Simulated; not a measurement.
# GaTiCo2, HSE06: a self-consistent calculation at fixed positions

Program: an electronic-structure code (development build), plane waves with its own PAW datasets. The cell is a known structure type with other elements put in, then strained and with its atoms displaced. It was generated, and needn't be a real material.

## Input

Lengths are in Å, energies in eV and positions fractional. Keys for the starting density, mixing and convergence are left out.

```yaml
crystal:
  lattice:
    - [0.058574, 2.878085, 2.91711]
    - [2.983379, 0.014221, 2.961463]
    - [2.96935, 2.908409, 0.02825]
  atoms:
    - { symbol: Ga, position: [0.016684, 0.959515, 0.006438] }
    - { symbol: Ti, position: [0.541399, 0.494926, 0.468235] }
    - { symbol: Co, position: [0.235334, 0.235168, 0.287085] }
    - { symbol: Co, position: [0.694725, 0.799151, 0.747893] }
kpoints:
  mp_grid: { grid: [3, 3, 3], shift: [0, 0, 0] }
magnetization:
  spin_polarized: false
scf:
  occupations: { method: fermi_dirac }
hamiltonian:
  pseudopotentials: { kind: paw }
  xc: hse06
basis:
  ecutwfc: 420
```

## Result

The hybrid ran on the mesh above. Its free energy and density were then corrected to a 5×5×5 mesh, by adding the change that a PBE run showed between the two meshes.

- Free energy: -16531.1177 eV per cell, -4132.7794 eV per atom (its zero depends on the PAW datasets)
- Valence electrons: 59
- k-points at the start of the run: 14
- Spin: not polarised

Electrons near each atom are the smooth valence density's integral over a sphere (radii in Å: Ga 1.40, Ti 1.40, Co 1.39). The spheres may overlap, only waves up to 11 Å⁻¹ are summed, and the values aren't ionic charges.

| Atom | Electrons |
|---|---|
| Ga 1 | 12.55 |
| Ti 2 | 11.19 |
| Co 3 | 17.08 |
| Co 4 | 17.11 |

Long-wave Fourier components of the smooth valence density, as the integral over the cell of the density times exp(-iG·r), in electrons:

| h k l | d, Å | Re | Im |
|---|---|---|---|
| 1 1 1 | 3.409 | 3.06 | 1.29 |
| 0 1 0 | 3.387 | 6.83 | 1.60 |
| 0 0 1 | 3.366 | -1.38 | -1.61 |
| 1 0 0 | 3.320 | -1.34 | 0.29 |
| 0 1 1 | 2.946 | -8.69 | 9.03 |
| 1 1 0 | 2.925 | -9.05 | -3.10 |
| 1 0 1 | 2.886 | -8.12 | -4.39 |
| 1 2 1 | 2.102 | 31.3 | 0.49 |
| 1 1 2 | 2.078 | 31.4 | -0.77 |
| 0 1 -1 | 2.060 | 30.2 | 1.28 |
| 1 0 -1 | 2.050 | 29.9 | 3.71 |
| 2 1 1 | 2.048 | 30.5 | 2.89 |
| 1 -1 0 | 2.046 | 28.7 | 2.07 |
| 1 2 2 | 1.791 | 2.51 | 1.07 |

This state isn't known to be the ground state. Spin polarisation was switched off, and a magnetic state may lie much lower.
